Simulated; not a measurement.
# GeSn3Gd4Ni4, a composed functional: a self-consistent calculation at fixed positions

Program: an electronic-structure code (development build), plane waves with its own PAW datasets. The cell is a crystal's, with a point defect. It was generated, and needn't be a real material.

## Input

Lengths are in Å, energies in eV and positions fractional. Keys for the starting density, mixing and convergence are left out.

```yaml
crystal:
  lattice:
    - [7.184474, -0.13022, 0.180343]
    - [-0.080611, 4.42429, -0.032338]
    - [0.191457, -0.055459, 7.068147]
  atoms:
    - { symbol: Ge, position: [0.305209, 0.259064, 0.418436] }
    - { symbol: Sn, position: [0.189542, 0.757722, 0.904644] }
    - { symbol: Sn, position: [0.790448, 0.262954, 0.104772] }
    - { symbol: Sn, position: [0.690942, 0.747785, 0.58591] }
    - { symbol: Gd, position: [0.006691, 0.237076, 0.702361] }
    - { symbol: Gd, position: [0.494904, 0.733562, 0.18739] }
    - { symbol: Gd, position: [0.506942, 0.241925, 0.808535] }
    - { symbol: Gd, position: [0.000825, 0.75478, 0.302998] }
    - { symbol: Ni, position: [0.209911, 0.255646, 0.084706] }
    - { symbol: Ni, position: [0.305678, 0.748724, 0.59465] }
    - { symbol: Ni, position: [0.704924, 0.265405, 0.41655] }
    - { symbol: Ni, position: [0.803466, 0.74545, 0.911138] }
kpoints:
  mp_grid: { grid: [3, 4, 3], shift: [0.0, 0.0, 0.5] }
magnetization:
  spin_polarized: false
scf:
  occupations: { method: fermi_dirac, width: 0.077 }
  lower_state_search: "off"
hamiltonian:
  pseudopotentials: { kind: paw }
  xc: { exchange: { rpw86: 0.38, slater: 0.62 }, correlation: lyp }
basis:
  ecutwfc: 420
```

## Result

- Free energy: -81819.9307 eV per cell, -6818.3276 eV per atom (its zero depends on the PAW datasets)
- Energy extrapolated to zero smearing: -81818.7650 eV per cell
- Valence electrons: 200
- k-points at the start of the run: 19
- Spin: not polarised

Electrons near each atom are the smooth valence density's integral over a sphere (radii in Å: Ge 1.40, Sn 1.40, Gd 1.40, Ni 1.38). The spheres may overlap, only waves up to 11 Å⁻¹ are summed, and the values aren't ionic charges.

| Atom | Electrons |
|---|---|
| Ge 1 | 13.10 |
| Sn 2 | 12.73 |
| Sn 3 | 12.72 |
| Sn 4 | 12.67 |
| Gd 5 | 15.98 |
| Gd 6 | 15.98 |
| Gd 7 | 16.02 |
| Gd 8 | 15.99 |
| Ni 9 | 17.76 |
| Ni 10 | 17.85 |
| Ni 11 | 17.96 |
| Ni 12 | 17.82 |

Long-wave Fourier components of the smooth valence density, as its integral over the cell times exp(-iG·r), in electrons:

| h k l | d, Å | Re | Im |
|---|---|---|---|
| 1 0 0 | 7.173 | -1.89 | -0.65 |
| 0 0 1 | 7.061 | 0.42 | 1.21 |
| 1 0 1 | 5.168 | 11.0 | 0.14 |
| 1 0 -1 | 4.907 | 8.25 | -0.76 |
| 0 1 0 | 4.422 | -3.02 | -0.86 |
| 1 -1 0 | 3.826 | 3.11 | -3.60 |
| 0 1 -1 | 3.771 | 6.76 | -2.43 |
| 0 1 1 | 3.725 | -6.29 | 5.77 |
| 1 1 0 | 3.705 | 1.74 | -0.21 |
| 2 0 0 | 3.587 | -30.3 | 0.76 |
| 0 0 2 | 3.530 | 5.28 | 0.17 |
| 1 -1 1 | 3.421 | 14.5 | -2.89 |
| 1 -1 -1 | 3.309 | 17.0 | -0.52 |
| 1 1 1 | 3.302 | -16.7 | 0.47 |

This state isn't known to be the ground state.
